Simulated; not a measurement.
# Pb4Bi3HgCl4O8, RPBE: a self-consistent calculation at fixed positions

Program: an electronic-structure code (development build), plane waves with its own PAW datasets. The cell is a crystal's, with a point defect. It was generated, and needn't be a real material.

## Input

Lengths are in Å, energies in eV and positions fractional. Keys for the starting density, mixing and convergence are left out.

```yaml
crystal:
  lattice:
    - [-5.748223, 0.014458, -0.016394]
    - [0.028649, -11.377396, 0.033611]
    - [2.892212, -0.025956, 6.379033]
  atoms:
    - { symbol: Pb, position: [0.404836, 0.384185, 0.784546] }
    - { symbol: Pb, position: [0.39073, 0.877695, 0.775835] }
    - { symbol: Pb, position: [0.620123, 0.128213, 0.218992] }
    - { symbol: Pb, position: [0.607275, 0.616395, 0.227414] }
    - { symbol: Bi, position: [0.098743, 0.364758, 0.15896] }
    - { symbol: Bi, position: [0.061037, 0.877571, 0.167079] }
    - { symbol: Hg, position: [0.925473, 0.12061, 0.79898] }
    - { symbol: Bi, position: [0.927283, 0.623495, 0.854142] }
    - { symbol: Cl, position: [0.749438, 0.374133, 0.489654] }
    - { symbol: Cl, position: [0.729603, 0.87547, 0.527467] }
    - { symbol: Cl, position: [0.256157, 0.122729, 0.497593] }
    - { symbol: Cl, position: [0.253138, 0.621656, 0.506071] }
    - { symbol: O, position: [0.755776, 0.011848, 0.009929] }
    - { symbol: O, position: [0.762078, 0.488935, 0.023479] }
    - { symbol: O, position: [0.236617, 0.235743, 0.991018] }
    - { symbol: O, position: [0.253694, 0.732601, 0.993548] }
    - { symbol: O, position: [0.270815, 0.008729, 0.024764] }
    - { symbol: O, position: [0.227032, 0.502488, 0.971818] }
    - { symbol: O, position: [0.748388, 0.257829, 0.003509] }
    - { symbol: O, position: [0.750125, 0.742507, 0.017779] }
kpoints:
  mp_grid: { grid: [4, 2, 3], shift: [0.5, 0.0, 0.5] }
magnetization:
  spin_polarized: false
scf:
  occupations: { method: fermi_dirac }
  lower_state_search: "off"
hamiltonian:
  pseudopotentials: { kind: paw }
  xc: rpbe
basis:
  ecutwfc: 420
```

## Result

- Free energy: -107637.7832 eV per cell, -5381.8892 eV per atom (its zero depends on the PAW datasets)
- Energy extrapolated to zero smearing: -107637.6598 eV per cell
- Valence electrons: 197
- k-points at the start of the run: 12
- Spin: not polarised

Electrons near each atom are the smooth valence density's integral over a sphere (radii in Å: Pb 1.40, Bi 1.40, Hg 1.40, Cl 1.28, O 0.95). The spheres may overlap, only waves up to 11 Å⁻¹ are summed, and the values aren't ionic charges.

| Atom | Electrons |
|---|---|
| Pb 1 | 11.83 |
| Pb 2 | 11.75 |
| Pb 3 | 11.84 |
| Pb 4 | 11.82 |
| Bi 5 | 12.70 |
| Bi 6 | 12.60 |
| Hg 7 | 18.38 |
| Bi 8 | 12.84 |
| Cl 9 | 6.18 |
| Cl 10 | 6.17 |
| Cl 11 | 6.16 |
| Cl 12 | 6.19 |
| O 13 | 5.56 |
| O 14 | 5.62 |
| O 15 | 5.58 |
| O 16 | 5.62 |
| O 17 | 5.53 |
| O 18 | 5.68 |
| O 19 | 5.56 |
| O 20 | 5.62 |

Long-wave Fourier components of the smooth valence density, as its integral over the cell times exp(-iG·r), in electrons:

| h k l | d, Å | Re | Im |
|---|---|---|---|
| 0 1 0 | 11.377 | 2.96 | -5.61 |
| 0 0 1 | 6.371 | 55.3 | 4.85 |
| 0 2 0 | 5.689 | 2.95 | -8.39 |
| 0 1 1 | 5.572 | 0.49 | 3.08 |
| 0 1 -1 | 5.545 | -4.59 | -5.09 |
| 1 0 -1 | 5.251 | 9.04 | -4.57 |
| 1 0 0 | 5.229 | 11.5 | 2.89 |
| 1 -1 -1 | 4.780 | 8.16 | -0.63 |
| 1 1 -1 | 4.755 | -2.61 | -3.94 |
| 1 -1 0 | 4.755 | 2.29 | 5.80 |
| 1 1 0 | 4.747 | 5.87 | -0.99 |
| 0 2 1 | 4.256 | 1.61 | -0.86 |
| 0 2 -1 | 4.231 | -2.05 | -4.40 |
| 1 -2 -1 | 3.872 | 31.4 | 0.57 |

This state isn't known to be the ground state.
